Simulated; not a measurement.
# Tm2Si4Ru4, PBE: a self-consistent calculation at fixed positions

Program: an electronic-structure code (development build), plane waves with its own PAW datasets. The cell is strained, with displaced atoms. It was generated, and needn't be a real material.

## Input

Lengths are in Å, energies in eV and positions fractional. Keys for the starting density, mixing and convergence are left out.

```yaml
crystal:
  lattice:
    - [-2.085376, 2.091128, 4.783298]
    - [4.17558, 0.005014, -8.1e-05]
    - [2.095404, 6.279085, -4.781406]
  atoms:
    - { symbol: Tm, position: [0.008197, 0.964597, 0.0051] }
    - { symbol: Tm, position: [0.493958, 0.95484, 0.49633] }
    - { symbol: Si, position: [0.066379, 0.380319, 0.320519] }
    - { symbol: Si, position: [0.565189, 0.379051, 0.805084] }
    - { symbol: Si, position: [0.464537, 0.623966, 0.195219] }
    - { symbol: Si, position: [0.933416, 0.628744, 0.682407] }
    - { symbol: Ru, position: [0.1198, 0.292098, 0.616424] }
    - { symbol: Ru, position: [0.61387, 0.239221, 0.126364] }
    - { symbol: Ru, position: [0.37528, 0.756399, 0.866737] }
    - { symbol: Ru, position: [0.859834, 0.764384, 0.368367] }
kpoints:
  mp_grid: { grid: [4, 5, 3], shift: [0.5, 0.5, 0.5] }
magnetization:
  spin_polarized: false
scf:
  occupations: { method: fermi_dirac }
  lower_state_search: "off"
hamiltonian:
  pseudopotentials: { kind: paw }
  xc: pbe
basis:
  ecutwfc: 420
```

## Result

- Free energy: -51887.9659 eV per cell, -5188.7966 eV per atom (its zero depends on the PAW datasets)
- Energy extrapolated to zero smearing: -51887.5074 eV per cell
- Valence electrons: 126
- k-points at the start of the run: 30
- Spin: not polarised

Electrons near each atom are the smooth valence density's integral over a sphere (radii in Å: Tm 1.40, Si 1.40, Ru 1.40). The spheres may overlap, only waves up to 11 Å⁻¹ are summed, and the values aren't ionic charges.

| Atom | Electrons |
|---|---|
| Tm 1 | 20.86 |
| Tm 2 | 20.93 |
| Si 3 | 3.93 |
| Si 4 | 3.86 |
| Si 5 | 4.17 |
| Si 6 | 3.97 |
| Ru 7 | 15.47 |
| Ru 8 | 15.42 |
| Ru 9 | 15.34 |
| Ru 10 | 15.54 |

Long-wave Fourier components of the smooth valence density, as the integral over the cell of the density times exp(-iG·r), in electrons:

| h k l | d, Å | Re | Im |
|---|---|---|---|
| 0 0 1 | 7.667 | -1.31 | -1.72 |
| 1 0 0 | 5.074 | -1.50 | -0.79 |
| 1 0 -1 | 4.783 | -13.7 | -0.83 |
| 1 0 1 | 3.835 | 30.9 | -0.10 |
| 0 0 2 | 3.833 | 29.1 | -0.32 |
| 1 -1 -1 | 3.827 | 30.8 | -8.70 |
| 0 1 0 | 3.827 | 28.4 | 9.45 |
| 0 1 1 | 3.671 | 2.28 | -4.76 |
| 1 -1 0 | 3.664 | -1.42 | 2.66 |
| 1 0 -2 | 3.479 | 2.33 | -0.38 |
| 1 -1 -2 | 3.226 | 0.55 | -0.95 |
| 0 1 -1 | 3.221 | 3.09 | 2.71 |
| 0 1 2 | 2.959 | -3.69 | 7.89 |
| 1 -1 1 | 2.952 | -3.02 | -14.7 |

This state isn't known to be the ground state. Spin polarisation was switched off, and a magnetic state may lie much lower.
